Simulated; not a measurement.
# Ca2Al4, PBE: a self-consistent calculation at fixed positions

Program: an electronic-structure code (development build), plane waves with its own PAW datasets. The cell is strained, with displaced atoms. It was generated, and needn't be a real material.

## Input

Lengths are in Å, energies in eV and positions fractional. Keys for the starting density, mixing and convergence are left out.

```yaml
crystal:
  lattice:
    - [0.001791, 3.960566, 3.994018]
    - [4.003298, -0.007214, 4.003023]
    - [3.976459, 3.942731, 0.019625]
  atoms:
    - { symbol: Ca, position: [0.113161, 0.11313, 0.115066] }
    - { symbol: Ca, position: [0.879739, 0.869007, 0.919123] }
    - { symbol: Al, position: [0.447284, 0.510714, 0.545586] }
    - { symbol: Al, position: [0.038144, 0.502337, 0.465704] }
    - { symbol: Al, position: [0.479385, 0.495203, 0.047727] }
    - { symbol: Al, position: [0.537407, 0.043677, 0.459489] }
kpoints:
  mp_grid: { grid: [4, 4, 4], shift: [0.5, 0.0, 0.0] }
magnetization:
  spin_polarized: false
scf:
  occupations: { method: methfessel_paxton, width: 0.0166 }
  lower_state_search: "off"
hamiltonian:
  pseudopotentials: { kind: paw }
  xc: pbe
basis:
  ecutwfc: 420
```

## Result

- Free energy: -5784.4710 eV per cell, -964.0785 eV per atom (its zero depends on the PAW datasets)
- Energy extrapolated to zero smearing: -5784.4710 eV per cell
- Valence electrons: 32
- k-points at the start of the run: 32
- Spin: not polarised

Electrons near each atom are the smooth valence density's integral over a sphere (radii in Å: Ca 1.40, Al 1.40). The spheres may overlap, only waves up to 11 Å⁻¹ are summed, and the values aren't ionic charges.

| Atom | Electrons |
|---|---|
| Ca 1 | 8.57 |
| Ca 2 | 8.54 |
| Al 3 | 2.09 |
| Al 4 | 2.17 |
| Al 5 | 2.23 |
| Al 6 | 2.16 |

Long-wave Fourier components of the smooth valence density, as the integral over the cell of the density times exp(-iG·r), in electrons:

| h k l | d, Å | Re | Im |
|---|---|---|---|
| 0 1 0 | 4.609 | 7.59 | 0.26 |
| 1 1 1 | 4.598 | -4.68 | -0.43 |
| 1 0 0 | 4.596 | 8.04 | -0.50 |
| 0 0 1 | 4.568 | 9.12 | -2.09 |
| 0 1 1 | 3.989 | 2.51 | 0.02 |
| 1 1 0 | 3.989 | 1.13 | 1.61 |
| 1 0 1 | 3.955 | 3.05 | 0.06 |
| 1 2 1 | 2.831 | -10.4 | -0.46 |
| 1 -1 0 | 2.817 | 10.5 | -0.09 |
| 2 1 1 | 2.812 | -10.1 | 0.26 |
| 1 0 -1 | 2.810 | 10.3 | 1.40 |
| 0 1 -1 | 2.805 | 10.3 | 1.76 |
| 1 1 2 | 2.800 | -9.58 | 0.90 |
| 0 2 1 | 2.412 | -5.16 | -0.01 |

This state isn't known to be the ground state.
